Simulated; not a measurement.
# RbCd4As3, PBE with spin-orbit coupling: a self-consistent calculation at fixed positions

Program: an electronic-structure code (development build), plane waves with its own PAW datasets. The cell matches entry 4326073 of the Crystallography Open Database, at 0.970 times its volume per atom.

## Input

Lengths are in Å, energies in eV and positions fractional. Keys for the starting density, mixing and convergence are left out.

```yaml
crystal:
  lattice:
    - [4.430642, 0.0, 0.0]
    - [-2.215321, 3.837052, 0.0]
    - [-2.215321, 1.279017, 12.192711]
  atoms:
    - { symbol: Rb, position: [0.5, 0.5, 0.5] }
    - { symbol: Cd, position: [0.08647, 0.91353, 0.25941] }
    - { symbol: Cd, position: [0.91353, 0.08647, 0.74059] }
    - { symbol: Cd, position: [0.30242, 0.69758, 0.90726] }
    - { symbol: Cd, position: [0.69758, 0.30242, 0.09274] }
    - { symbol: As, position: [0.231, 0.769, 0.693] }
    - { symbol: As, position: [0.769, 0.231, 0.307] }
    - { symbol: As, position: [0.0, 0.0, 0.0] }
kpoints:
  mp_grid: { grid: [5, 5, 2], shift: [0.5, 0.5, 0.5] }
magnetization:
  noncollinear: true
  spin_orbit: true
scf:
  occupations: { method: fermi_dirac }
hamiltonian:
  pseudopotentials: { kind: paw_fr }
  xc: pbe
basis:
  ecutwfc: 420
```

## Result

- Free energy: -50867.0552 eV per cell, -6358.3819 eV per atom (its zero depends on the PAW datasets)
- Energy extrapolated to zero smearing: -50867.0510 eV per cell
- Valence electrons: 134
- k-points at the start of the run: 15
- Spin: spinor wavefunctions, with every site's spin moment under 0.01 μB

Electrons near each atom are the smooth valence density's integral over a sphere (radii in Å: Rb 1.40, Cd 1.40, As 1.40). The spheres may overlap, only waves up to 11 Å⁻¹ are summed, and the values aren't ionic charges.

| Atom | Electrons |
|---|---|
| Rb 1 | 7.47 |
| Cd 2 | 18.81 |
| Cd 3 | 18.81 |
| Cd 4 | 18.73 |
| Cd 5 | 18.73 |
| As 6 | 14.16 |
| As 7 | 14.16 |
| As 8 | 14.07 |

Long-wave Fourier components of the smooth valence density, as its integral over the cell times exp(-iG·r), in electrons:

| h k l | d, Å | Re | Im |
|---|---|---|---|
| 0 0 1 | 12.193 | 26.0 | 0.00 |
| 0 0 2 | 6.096 | -21.3 | 0.00 |
| 0 0 3 | 4.064 | 27.3 | 0.00 |
| 0 1 0 | 3.816 | 25.3 | 0.00 |
| 1 0 0 | 3.816 | 25.3 | 0.00 |
| 1 -1 -1 | 3.816 | 25.3 | 0.00 |
| 0 1 1 | 3.755 | -15.5 | 0.00 |
| 1 0 -1 | 3.755 | -15.5 | 0.00 |
| 1 -1 0 | 3.755 | -15.5 | 0.00 |
| 0 1 -1 | 3.538 | 26.6 | 0.00 |
| 1 0 1 | 3.538 | 26.6 | 0.00 |
| 1 -1 -2 | 3.538 | 26.6 | 0.00 |
| 0 1 2 | 3.398 | -37.0 | 0.00 |
| 1 0 -2 | 3.398 | -37.0 | 0.00 |

This state isn't known to be the ground state.
